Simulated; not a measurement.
# Cd2Se2, PBE0: a self-consistent calculation at fixed positions

Program: an electronic-structure code (development build), plane waves with its own PAW datasets. The cell is strained, with displaced atoms. It was generated, and needn't be a real material.

## Input

Lengths are in Å, energies in eV and positions fractional. Keys for the starting density, mixing and convergence are left out.

```yaml
crystal:
  lattice:
    - [2.115907, 3.67326, -0.025557]
    - [-2.128921, 3.680774, -0.012814]
    - [-0.020797, -0.036155, 6.977737]
  atoms:
    - { symbol: Cd, position: [0.608161, 0.672339, 0.017079] }
    - { symbol: Cd, position: [0.355104, 0.344004, 0.488672] }
    - { symbol: Se, position: [0.666425, 0.68482, 0.349186] }
    - { symbol: Se, position: [0.324516, 0.461882, 0.866933] }
kpoints:
  mp_grid: { grid: [3, 3, 2], shift: [0, 0, 0] }
magnetization:
  spin_polarized: false
scf:
  occupations: { method: fermi_dirac }
hamiltonian:
  pseudopotentials: { kind: paw }
  xc: pbe0
basis:
  ecutwfc: 420
```

## Result

The hybrid ran on the mesh above. Its free energy and density were then corrected to a 5×5×3 mesh, by adding the change that a PBE run showed between the two meshes.

- Free energy: -27456.6676 eV per cell, -6864.1669 eV per atom (its zero depends on the PAW datasets)
- Valence electrons: 72
- k-points at the start of the run: 10
- Spin: not polarised

Electrons near each atom are the smooth valence density's integral over a sphere (radii in Å: Cd 1.40, Se 1.40). The spheres may overlap, only waves up to 11 Å⁻¹ are summed, and the values aren't ionic charges.

| Atom | Electrons |
|---|---|
| Cd 1 | 19.20 |
| Cd 2 | 18.73 |
| Se 3 | 15.28 |
| Se 4 | 15.49 |

Long-wave Fourier components of the smooth valence density, as its integral over the cell times exp(-iG·r), in electrons:

| h k l | d, Å | Re | Im |
|---|---|---|---|
| 0 0 1 | 6.977 | 1.27 | -4.23 |
| 0 1 0 | 3.682 | -32.3 | 9.15 |
| 1 1 0 | 3.677 | -12.1 | 1.66 |
| 1 0 0 | 3.671 | -32.7 | -2.79 |
| 0 0 2 | 3.489 | 23.8 | 22.3 |
| 1 1 -1 | 3.267 | 23.9 | -22.4 |
| 1 0 -1 | 3.263 | -18.2 | 4.66 |
| 0 1 -1 | 3.256 | -14.6 | 19.4 |
| 0 1 1 | 3.256 | 7.53 | 12.8 |
| 1 1 1 | 3.239 | -8.82 | -6.13 |
| 1 0 1 | 3.235 | 13.4 | 9.88 |
| 1 1 -2 | 2.544 | 1.80 | 4.63 |
| 1 0 -2 | 2.542 | -17.9 | 4.14 |
| 0 1 -2 | 2.533 | -7.37 | 10.5 |

This state isn't known to be the ground state.
